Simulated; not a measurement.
# O3IrNd, LDA with spin-orbit coupling: a self-consistent calculation at fixed positions

Program: an electronic-structure code (development build), plane waves with its own PAW datasets. The cell is a known structure type with other elements put in, at an estimated volume. It was generated, and needn't be a real material.

## Input

Lengths are in Å, energies in eV and positions fractional. Keys for the starting density, mixing and convergence are left out.

```yaml
crystal:
  lattice:
    - [3.847419, 0.0, 0.0]
    - [0.0, 3.847419, 0.0]
    - [0.0, 0.0, 3.847419]
  atoms:
    - { symbol: O, position: [0.5, 0.5, 0.0] }
    - { symbol: O, position: [0.0, 0.5, 0.5] }
    - { symbol: O, position: [0.5, 0.0, 0.5] }
    - { symbol: Ir, position: [0.5, 0.5, 0.5], spin: 1, spin_axis: [0.0, 0.0, 1.0] }
    - { symbol: Nd, position: [0.0, 0.0, 0.0], spin: -3, spin_axis: [0.0, 0.0, 1.0] }
kpoints:
  mp_grid: { grid: [5, 5, 5], shift: [0.0, 0.0, 0.0] }
magnetization:
  noncollinear: true
  spin_orbit: true
scf:
  occupations: { method: fermi_dirac }
hamiltonian:
  pseudopotentials: { kind: paw_fr }
  xc: lda
basis:
  ecutwfc: 420
```

## Result

- Free energy: -20511.4699 eV per cell, -4102.2940 eV per atom (its zero depends on the PAW datasets)
- Energy extrapolated to zero smearing: -20511.3114 eV per cell
- Valence electrons: 49
- k-points at the start of the run: 18
- Spin: spinor wavefunctions
- Total spin moment of the cell: about (0.0, 0.0, -3.1) μB

Electrons near each atom are the smooth valence density's integral over a sphere (radii in Å: O 0.95, Ir 1.40, Nd 1.40). The spheres may overlap, only waves up to 11 Å⁻¹ are summed, and the values aren't ionic charges. The spin moments are the program's own, under a smooth weight round each atom that overlaps its neighbours', so an atom can show some of a neighbour's spin and they needn't add up to the total.

| Atom | Electrons | Spin moment (x, y, z), μB |
|---|---|---|
| O 1 | 5.82 | 0.00, 0.00, 0.03 |
| O 2 | 5.82 | 0.00, 0.00, 0.03 |
| O 3 | 5.82 | 0.00, 0.00, 0.03 |
| Ir 4 | 17.23 | 0.00, 0.00, 0.09 |
| Nd 5 | 11.52 | 0.00, 0.00, -3.04 |

Long-wave Fourier components of the smooth valence density, as its integral over the cell times exp(-iG·r), in electrons:

| h k l | d, Å | Re | Im |
|---|---|---|---|
| 0 0 1 | 3.847 | -8.43 | 0.00 |
| 0 1 0 | 3.847 | -8.43 | 0.00 |
| 1 0 0 | 3.847 | -8.43 | 0.00 |
| 0 1 1 | 2.720 | 10.5 | 0.00 |
| 0 1 -1 | 2.720 | 10.5 | 0.00 |
| 1 0 1 | 2.720 | 10.5 | 0.00 |
| 1 0 -1 | 2.720 | 10.5 | 0.00 |
| 1 1 0 | 2.720 | 10.5 | 0.00 |
| 1 -1 0 | 2.720 | 10.5 | 0.00 |
| 1 1 1 | 2.221 | 7.56 | 0.00 |
| 1 1 -1 | 2.221 | 7.56 | 0.00 |
| 1 -1 1 | 2.221 | 7.56 | 0.00 |
| 1 -1 -1 | 2.221 | 7.56 | 0.00 |
| 0 0 2 | 1.924 | 16.7 | 0.00 |

This state isn't known to be the ground state. An open f shell has many self-consistent states, and a run often ends in a higher one.
